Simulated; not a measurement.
# GaF2, r2SCAN: a self-consistent calculation at fixed positions

Program: an electronic-structure code (development build), plane waves with its own PAW datasets. The system is an isolated atom, molecule or cluster in a periodic box.

## Input

Lengths are in Å, energies in eV and positions fractional. Keys for the starting density, mixing and convergence are left out.

```yaml
crystal:
  lattice:
    - [13.577292, 0.0, 0.0]
    - [0.0, 12.282997, 0.0]
    - [0.0, 0.0, 11.008498]
  atoms:
    - { symbol: Ga, position: [0.50246516, 0.506258582, 0.503292367] }
    - { symbol: F, position: [0.389712779, 0.430777947, 0.480650878] }
    - { symbol: F, position: [0.610287221, 0.569222053, 0.519349122] }
kpoints:
  mp_grid: { grid: [1, 1, 1], shift: [0.0, 0.0, 0.0] }
magnetization:
  spin_polarized: true
scf:
  occupations: { method: fermi_dirac }
hamiltonian:
  pseudopotentials: { kind: paw }
  xc: r2scan
basis:
  ecutwfc: 500
```

## Result

- Free energy: -5407.8350 eV per cell, -1802.6117 eV per atom (its zero depends on the PAW datasets)
- Energy extrapolated to zero smearing: -5407.8344 eV per cell
- Valence electrons: 27
- k-points at the start of the run: 1
- Spin: collinear
- Total spin moment of the cell: about 1.0 μB

Electrons near each atom are the smooth valence density's integral over a sphere (radii in Å: Ga 1.40, F 0.96). The spheres may overlap, only waves up to 11 Å⁻¹ are summed, and the values aren't ionic charges. The spin moments are the program's own, from other spheres that don't overlap.

| Atom | Electrons | Spin moment, μB |
|---|---|---|
| Ga 1 | 12.88 | 0.08 |
| F 2 | 6.68 | 0.18 |
| F 3 | 6.77 | 0.13 |

Long-wave Fourier components of the smooth valence density, as its integral over the cell times exp(-iG·r), in electrons:

| h k l | d, Å | Re | Im |
|---|---|---|---|
| 1 0 0 | 13.577 | -23.2 | 0.14 |
| 0 1 0 | 12.283 | -25.1 | 0.47 |
| 0 0 1 | 11.008 | -26.2 | 0.25 |
| 1 1 0 | 9.109 | 17.8 | -0.60 |
| 1 -1 0 | 9.109 | 25.5 | 0.32 |
| 1 0 1 | 8.551 | 21.4 | -0.39 |
| 1 0 -1 | 8.551 | 23.6 | 0.11 |
| 0 1 1 | 8.198 | 23.6 | -0.70 |
| 0 1 -1 | 8.198 | 25.1 | -0.21 |
| 1 1 1 | 7.018 | -15.8 | 0.84 |
| 1 1 -1 | 7.018 | -18.9 | 0.35 |
| 1 -1 1 | 7.018 | -24.4 | -0.06 |
| 1 -1 -1 | 7.018 | -25.2 | -0.55 |
| 2 0 0 | 6.789 | 13.9 | -0.28 |

This state isn't known to be the ground state.
